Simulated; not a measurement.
# Ge2Mn2, revPBE with spin-orbit coupling: a self-consistent calculation at fixed positions

Program: an electronic-structure code (development build), plane waves with its own PAW datasets. The cell is a known structure type with other elements put in, at an estimated volume. It was generated, and needn't be a real material.

## Input

Lengths are in Å, energies in eV and positions fractional. Keys for the starting density, mixing and convergence are left out.

```yaml
crystal:
  lattice:
    - [1.871875, 3.242178, 0.0]
    - [-1.871875, 3.242178, 0.0]
    - [0.0, 0.0, 5.265784]
  atoms:
    - { symbol: Ge, position: [0.3333, 0.3334, 0.25] }
    - { symbol: Ge, position: [0.6666, 0.6667, 0.75] }
    - { symbol: Mn, position: [0.0, 0.0, 0.0] }
    - { symbol: Mn, position: [0.0, 0.0, 0.5] }
kpoints:
  mp_grid: { grid: [6, 6, 4], shift: [0.0, 0.0, 0.5] }
magnetization:
  noncollinear: true
  spin_orbit: true
scf:
  occupations: { method: fermi_dirac }
hamiltonian:
  pseudopotentials: { kind: paw_fr }
  xc: revpbe
basis:
  ecutwfc: 420
```

## Result

- Free energy: -16401.8320 eV per cell, -4100.4580 eV per atom (its zero depends on the PAW datasets)
- Energy extrapolated to zero smearing: -16401.7094 eV per cell
- Valence electrons: 58
- k-points at the start of the run: 26
- Spin: spinor wavefunctions, with every site's spin moment under 0.01 μB

Electrons near each atom are the smooth valence density's integral over a sphere (radii in Å: Ge 1.40, Mn 1.40). The spheres may overlap, only waves up to 11 Å⁻¹ are summed, and the values aren't ionic charges.

| Atom | Electrons |
|---|---|
| Ge 1 | 13.08 |
| Ge 2 | 13.08 |
| Mn 3 | 14.62 |
| Mn 4 | 14.62 |

Long-wave Fourier components of the smooth valence density, as the integral over the cell of the density times exp(-iG·r), in electrons:

| h k l | d, Å | Re | Im |
|---|---|---|---|
| 0 1 0 | 3.242 | 11.7 | 0.00 |
| 1 0 0 | 3.242 | 11.7 | 0.00 |
| 1 1 0 | 3.242 | 11.7 | 0.00 |
| 0 1 1 | 2.761 | -15.8 | 0.01 |
| 0 1 -1 | 2.761 | 15.8 | -0.01 |
| 1 0 1 | 2.761 | -15.8 | -0.01 |
| 1 0 -1 | 2.761 | 15.8 | 0.01 |
| 1 1 1 | 2.761 | 15.8 | 0.00 |
| 1 1 -1 | 2.761 | -15.8 | 0.00 |
| 0 0 2 | 2.633 | 1.05 | 0.00 |
| 0 1 2 | 2.044 | 22.6 | 0.00 |
| 0 1 -2 | 2.044 | 22.6 | 0.00 |
| 1 0 2 | 2.044 | 22.6 | 0.00 |
| 1 0 -2 | 2.044 | 22.6 | 0.00 |

A later search on this cell and these settings reached a state 298 meV per atom lower, so the state above isn't the ground state.
